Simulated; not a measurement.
# Sm4In2, PBE: a self-consistent calculation at fixed positions

Program: an electronic-structure code (development build), plane waves with its own PAW datasets. The cell is strained, with displaced atoms. It was generated, and needn't be a real material.

## Input

Lengths are in Å, energies in eV and positions fractional. Keys for the starting density, mixing and convergence are left out.

```yaml
crystal:
  lattice:
    - [2.679577, 4.647603, -0.001249]
    - [-2.679672, 4.647658, -0.000273]
    - [-0.001218, -0.001096, 6.694799]
  atoms:
    - { symbol: Sm, position: [0.308318, 0.349102, 0.789391] }
    - { symbol: Sm, position: [0.652496, 0.680945, 0.272446] }
    - { symbol: In, position: [0.357092, 0.344731, 0.215883] }
    - { symbol: In, position: [0.650523, 0.684184, 0.755769] }
    - { symbol: Sm, position: [0.03521, 0.005117, 0.998729] }
    - { symbol: Sm, position: [0.986323, 0.990547, 0.467912] }
kpoints:
  mp_grid: { grid: [4, 4, 3], shift: [0.0, 0.0, 0.5] }
magnetization:
  spin_polarized: false
scf:
  occupations: { method: fermi_dirac }
  lower_state_search: "off"
hamiltonian:
  pseudopotentials: { kind: paw }
  xc: pbe
basis:
  ecutwfc: 420
```

## Result

- Free energy: -44157.6921 eV per cell, -7359.6153 eV per atom (its zero depends on the PAW datasets)
- Energy extrapolated to zero smearing: -44156.2563 eV per cell
- Valence electrons: 90
- k-points at the start of the run: 26
- Spin: not polarised

Electrons near each atom are the smooth valence density's integral over a sphere (radii in Å: Sm 1.40, In 1.40). The spheres may overlap, only waves up to 11 Å⁻¹ are summed, and the values aren't ionic charges.

| Atom | Electrons |
|---|---|
| Sm 1 | 13.81 |
| Sm 2 | 13.80 |
| In 3 | 11.67 |
| In 4 | 11.59 |
| Sm 5 | 13.80 |
| Sm 6 | 13.76 |

Long-wave Fourier components of the smooth valence density, as its integral over the cell times exp(-iG·r), in electrons:

| h k l | d, Å | Re | Im |
|---|---|---|---|
| 0 0 1 | 6.695 | 4.62 | -2.70 |
| 1 1 0 | 4.648 | 2.63 | -0.69 |
| 0 1 0 | 4.643 | 2.08 | 2.37 |
| 1 0 0 | 4.643 | 0.10 | -2.72 |
| 1 1 -1 | 3.818 | -0.55 | 5.27 |
| 1 1 1 | 3.817 | -2.34 | -3.57 |
| 1 0 -1 | 3.816 | -5.43 | -8.68 |
| 0 1 1 | 3.816 | 0.33 | -8.02 |
| 0 1 -1 | 3.815 | -4.08 | -3.43 |
| 1 0 1 | 3.814 | 2.48 | -7.58 |
| 0 0 2 | 3.347 | -15.1 | 8.20 |
| 1 1 -2 | 2.717 | 25.9 | -0.82 |
| 1 0 -2 | 2.716 | 30.5 | -3.56 |
| 1 1 2 | 2.716 | 28.9 | 0.44 |

This state isn't known to be the ground state.
